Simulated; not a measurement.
# Sm2Ru5Ga9, RPBE: a self-consistent calculation at fixed positions

Program: an electronic-structure code (development build), plane waves with its own PAW datasets. The cell is strained, with displaced atoms. It was generated, and needn't be a real material.

## Input

Lengths are in Å, energies in eV and positions fractional. Keys for the starting density, mixing and convergence are left out.

```yaml
crystal:
  lattice:
    - [-0.176332, 6.220268, -0.025135]
    - [6.237908, -0.176332, -0.052174]
    - [3.088012, 3.049536, -6.857218]
  atoms:
    - { symbol: Sm, position: [0.4766, 0.993802, 0.013643] }
    - { symbol: Sm, position: [0.954467, 0.491371, 0.050081] }
    - { symbol: Ru, position: [0.155616, 0.209123, 0.642253] }
    - { symbol: Ru, position: [0.879999, 0.876442, 0.322429] }
    - { symbol: Ru, position: [0.782133, 0.298532, 0.472906] }
    - { symbol: Ru, position: [0.248657, 0.800922, 0.476082] }
    - { symbol: Ru, position: [0.511709, 0.503347, 0.03065] }
    - { symbol: Ga, position: [0.477852, 0.438281, 0.711056] }
    - { symbol: Ga, position: [0.421804, 0.846642, 0.737176] }
    - { symbol: Ga, position: [0.849438, 0.860836, 0.688914] }
    - { symbol: Ga, position: [0.87816, 0.448223, 0.70215] }
    - { symbol: Ga, position: [0.530979, 0.123455, 0.306341] }
    - { symbol: Ga, position: [0.550015, 0.570414, 0.315506] }
    - { symbol: Ga, position: [0.159391, 0.591701, 0.265612] }
    - { symbol: Ga, position: [0.138758, 0.122141, 0.301132] }
    - { symbol: Ga, position: [0.996098, 0.00799, 0.980228] }
kpoints:
  mp_grid: { grid: [3, 3, 3], shift: [0.0, 0.5, 0.0] }
magnetization:
  spin_polarized: false
scf:
  occupations: { method: gaussian, width: 0.1532 }
  lower_state_search: "off"
hamiltonian:
  pseudopotentials: { kind: paw }
  xc: rpbe
basis:
  ecutwfc: 420
```

## Result

- Free energy: -80030.4876 eV per cell, -5001.9055 eV per atom (its zero depends on the PAW datasets)
- Energy extrapolated to zero smearing: -80030.2134 eV per cell
- Valence electrons: 229
- k-points at the start of the run: 14
- Spin: not polarised

Electrons near each atom are the smooth valence density's integral over a sphere (radii in Å: Sm 1.40, Ru 1.40, Ga 1.40). The spheres may overlap, only waves up to 11 Å⁻¹ are summed, and the values aren't ionic charges.

| Atom | Electrons |
|---|---|
| Sm 1 | 13.90 |
| Sm 2 | 13.91 |
| Ru 3 | 15.12 |
| Ru 4 | 15.41 |
| Ru 5 | 15.21 |
| Ru 6 | 15.49 |
| Ru 7 | 15.20 |
| Ga 8 | 12.13 |
| Ga 9 | 12.13 |
| Ga 10 | 12.29 |
| Ga 11 | 12.41 |
| Ga 12 | 12.60 |
| Ga 13 | 12.29 |
| Ga 14 | 12.52 |
| Ga 15 | 13.12 |
| Ga 16 | 12.34 |

Long-wave Fourier components of the smooth valence density, as its integral over the cell times exp(-iG·r), in electrons:

| h k l | d, Å | Re | Im |
|---|---|---|---|
| 0 0 1 | 6.818 | -16.5 | -12.6 |
| 0 1 1 | 5.703 | -1.61 | 1.64 |
| 1 0 1 | 5.672 | -14.5 | 0.91 |
| 1 0 0 | 5.635 | 2.86 | -1.66 |
| 0 1 0 | 5.630 | 0.09 | 1.18 |
| 1 -1 0 | 4.529 | 4.69 | -8.21 |
| 1 1 1 | 4.279 | 5.32 | -3.89 |
| 1 -1 -1 | 3.783 | 10.1 | -2.50 |
| 1 -1 1 | 3.762 | 0.75 | 6.27 |
| 0 1 2 | 3.702 | -4.61 | 12.0 |
| 1 0 2 | 3.684 | 0.52 | -2.87 |
| 1 1 2 | 3.654 | 11.4 | 4.29 |
| 1 0 -1 | 3.653 | -4.72 | 3.31 |
| 0 1 -1 | 3.642 | -7.44 | 6.25 |

This state isn't known to be the ground state.
